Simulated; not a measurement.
# Br3CsPb, r2SCAN: a self-consistent calculation at fixed positions

Program: an electronic-structure code (development build), plane waves with its own PAW datasets. The cell is a known structure type with other elements put in, at an estimated volume. It was generated, and needn't be a real material.

## Input

Lengths are in Å, energies in eV and positions fractional. Keys for the starting density, mixing and convergence are left out.

```yaml
crystal:
  lattice:
    - [5.735381, 0.0, 0.0]
    - [0.0, 5.735381, 0.0]
    - [0.0, 0.0, 5.735381]
  atoms:
    - { symbol: Br, position: [0.0, 0.5, 0.5] }
    - { symbol: Br, position: [0.5, 0.0, 0.5] }
    - { symbol: Br, position: [0.5, 0.5, 0.0] }
    - { symbol: Cs, position: [0.0, 0.0, 0.0] }
    - { symbol: Pb, position: [0.5, 0.5, 0.5] }
kpoints:
  mp_grid: { grid: [3, 3, 3], shift: [0.5, 0.5, 0.5] }
magnetization:
  spin_polarized: false
scf:
  occupations: { method: fermi_dirac }
  lower_state_search: "off"
hamiltonian:
  pseudopotentials: { kind: paw }
  xc: r2scan
basis:
  ecutwfc: 500
```

## Result

- Free energy: -25992.4449 eV per cell, -5198.4890 eV per atom (its zero depends on the PAW datasets)
- Energy extrapolated to zero smearing: -25992.4449 eV per cell
- Valence electrons: 44
- k-points at the start of the run: 4
- Spin: not polarised

Electrons near each atom are the smooth valence density's integral over a sphere (radii in Å: Br 1.40, Cs 1.40, Pb 1.40). The spheres may overlap, only waves up to 11 Å⁻¹ are summed, and the values aren't ionic charges.

| Atom | Electrons |
|---|---|
| Br 1 | 6.14 |
| Br 2 | 6.14 |
| Br 3 | 6.14 |
| Cs 4 | 6.66 |
| Pb 5 | 11.91 |

Long-wave Fourier components of the smooth valence density, as its integral over the cell times exp(-iG·r), in electrons:

| h k l | d, Å | Re | Im |
|---|---|---|---|
| 0 0 1 | 5.735 | -10.6 | 0.00 |
| 0 1 0 | 5.735 | -10.6 | 0.00 |
| 1 0 0 | 5.735 | -10.6 | 0.00 |
| 0 1 1 | 4.056 | 9.77 | 0.00 |
| 0 1 -1 | 4.056 | 9.77 | 0.00 |
| 1 0 1 | 4.056 | 9.77 | 0.00 |
| 1 0 -1 | 4.056 | 9.77 | 0.00 |
| 1 1 0 | 4.056 | 9.77 | 0.00 |
| 1 -1 0 | 4.056 | 9.77 | 0.00 |
| 1 1 1 | 3.311 | 5.66 | 0.00 |
| 1 1 -1 | 3.311 | 5.66 | 0.00 |
| 1 -1 1 | 3.311 | 5.66 | 0.00 |
| 1 -1 -1 | 3.311 | 5.66 | 0.00 |
| 0 0 2 | 2.868 | 17.8 | 0.00 |

This state isn't known to be the ground state.
